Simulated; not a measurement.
# Ce2Mg2, PBE +U: a self-consistent calculation at fixed positions

Program: an electronic-structure code (development build), plane waves with its own PAW datasets. The cell is a known structure type with other elements put in, at an estimated volume. It was generated, and needn't be a real material.

## Input

Lengths are in Å, energies in eV and positions fractional. Keys for the starting density, mixing and convergence are left out.

```yaml
crystal:
  lattice:
    - [3.8850594, 3.8850594, 0.0]
    - [0.0, 3.8850594, 3.8850594]
    - [3.8850594, 0.0, 3.8850594]
  atoms:
    - { symbol: Ce, position: [0.0, 0.0, 0.0], spin: 1.0 }
    - { symbol: Ce, position: [0.5, 0.5, 0.5], spin: -1.0 }
    - { symbol: Mg, position: [0.25, 0.25, 0.25] }
    - { symbol: Mg, position: [0.75, 0.75, 0.75] }
kpoints:
  mp_grid: { grid: [4, 4, 4], shift: [0.0, 0.0, 0.0] }
magnetization:
  spin_polarized: true
scf:
  occupations: { method: cold, width: 0.1106 }
hamiltonian:
  pseudopotentials: { kind: paw }
  xc: pbe
  hubbard: { projectors: atomic, sites: [{ species: Ce, l: f, u_eff: 4.15 }] }
basis:
  ecutwfc: 420
```

## Result

- Free energy: -16997.7255 eV per cell, -4249.4314 eV per atom (its zero depends on the PAW datasets)
- Energy extrapolated to zero smearing: -16997.7171 eV per cell
- Valence electrons: 44
- k-points at the start of the run: 8
- Spin: collinear
- Total spin moment of the cell: about 0.0 μB

Electrons near each atom are the smooth valence density's integral over a sphere (radii in Å: Ce 1.40, Mg 1.40). The spheres may overlap, only waves up to 11 Å⁻¹ are summed, and the values aren't ionic charges. The spin moments are the program's own, from other spheres that don't overlap.

| Atom | Electrons | Spin moment, μB |
|---|---|---|
| Ce 1 | 9.32 | 1.03 |
| Ce 2 | 9.32 | -1.03 |
| Mg 3 | 8.96 | 0.00 |
| Mg 4 | 8.96 | 0.00 |

Long-wave Fourier components of the smooth valence density, as its integral over the cell times exp(-iG·r), in electrons:

| h k l | d, Å | Re | Im |
|---|---|---|---|
| 0 1 1 | 3.885 | -2.84 | 0.00 |
| 1 0 1 | 3.885 | -2.84 | 0.00 |
| 1 1 0 | 3.885 | -2.84 | 0.00 |
| 0 1 -1 | 2.747 | 21.3 | 0.00 |
| 1 0 -1 | 2.747 | 21.3 | 0.00 |
| 1 1 2 | 2.747 | 21.3 | 0.00 |
| 1 2 1 | 2.747 | 21.3 | 0.00 |
| 1 -1 0 | 2.747 | 21.3 | 0.00 |
| 2 1 1 | 2.747 | 21.3 | 0.00 |
| 0 0 2 | 2.243 | -7.36 | 0.00 |
| 0 2 0 | 2.243 | -7.36 | 0.00 |
| 2 0 0 | 2.243 | -7.36 | 0.00 |
| 2 2 2 | 2.243 | -7.36 | 0.00 |
| 0 2 2 | 1.942 | 14.1 | 0.00 |

This state isn't known to be the ground state. An open f shell has many self-consistent states, and a run often ends in a higher one.
